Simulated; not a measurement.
# BiIn2Te4, PBE: a self-consistent calculation at fixed positions

Program: an electronic-structure code (development build), plane waves with its own PAW datasets. The cell is a known structure type with other elements put in, then strained and with its atoms displaced. It was generated, and needn't be a real material.

## Input

Lengths are in Å, energies in eV and positions fractional. Keys for the starting density, mixing and convergence are left out.

```yaml
crystal:
  lattice:
    - [0.000853, 6.130855, 0.007052]
    - [6.140963, 0.000853, 0.005038]
    - [3.065874, 3.058807, -6.12174]
  atoms:
    - { symbol: Bi, position: [0.989884, 0.996713, 0.008701] }
    - { symbol: In, position: [0.500594, 0.503086, 0.993746] }
    - { symbol: In, position: [0.764089, 0.259839, 0.495893] }
    - { symbol: Te, position: [0.371098, 0.38428, 0.741405] }
    - { symbol: Te, position: [0.605479, 0.105156, 0.262935] }
    - { symbol: Te, position: [0.884471, 0.87167, 0.734519] }
    - { symbol: Te, position: [0.126733, 0.634425, 0.253227] }
kpoints:
  mp_grid: { grid: [4, 4, 3], shift: [0.5, 0.5, 0.0] }
magnetization:
  spin_polarized: false
scf:
  occupations: { method: fermi_dirac }
  lower_state_search: "off"
hamiltonian:
  pseudopotentials: { kind: paw }
  xc: pbe
basis:
  ecutwfc: 420
```

## Result

- Free energy: -51509.6926 eV per cell, -7358.5275 eV per atom (its zero depends on the PAW datasets)
- Energy extrapolated to zero smearing: -51509.6308 eV per cell
- Valence electrons: 105
- k-points at the start of the run: 24
- Spin: not polarised

Electrons near each atom are the smooth valence density's integral over a sphere (radii in Å: Bi 1.40, In 1.40, Te 1.40). The spheres may overlap, only waves up to 11 Å⁻¹ are summed, and the values aren't ionic charges.

| Atom | Electrons |
|---|---|
| Bi 1 | 13.10 |
| In 2 | 11.64 |
| In 3 | 11.63 |
| Te 4 | 14.27 |
| Te 5 | 14.26 |
| Te 6 | 14.27 |
| Te 7 | 14.31 |

Long-wave Fourier components of the smooth valence density, as its integral over the cell times exp(-iG·r), in electrons:

| h k l | d, Å | Re | Im |
|---|---|---|---|
| 0 0 1 | 6.128 | 8.92 | -0.56 |
| 0 1 0 | 5.494 | 1.55 | -7.62 |
| 1 0 0 | 5.488 | 1.76 | 9.26 |
| 0 1 1 | 5.487 | 1.68 | 7.60 |
| 1 0 1 | 5.478 | 0.27 | -9.80 |
| 1 1 1 | 4.339 | 10.5 | 1.62 |
| 1 -1 0 | 4.338 | 10.6 | 0.34 |
| 1 1 0 | 3.546 | 25.2 | 41.9 |
| 1 -1 -1 | 3.542 | 26.3 | -42.4 |
| 1 -1 1 | 3.540 | 25.3 | 43.1 |
| 1 1 2 | 3.537 | 28.5 | -43.2 |
| 0 1 -1 | 3.404 | -0.33 | 11.2 |
| 1 0 -1 | 3.403 | 0.13 | -8.86 |
| 0 1 2 | 3.399 | 1.37 | -10.9 |

This state isn't known to be the ground state.
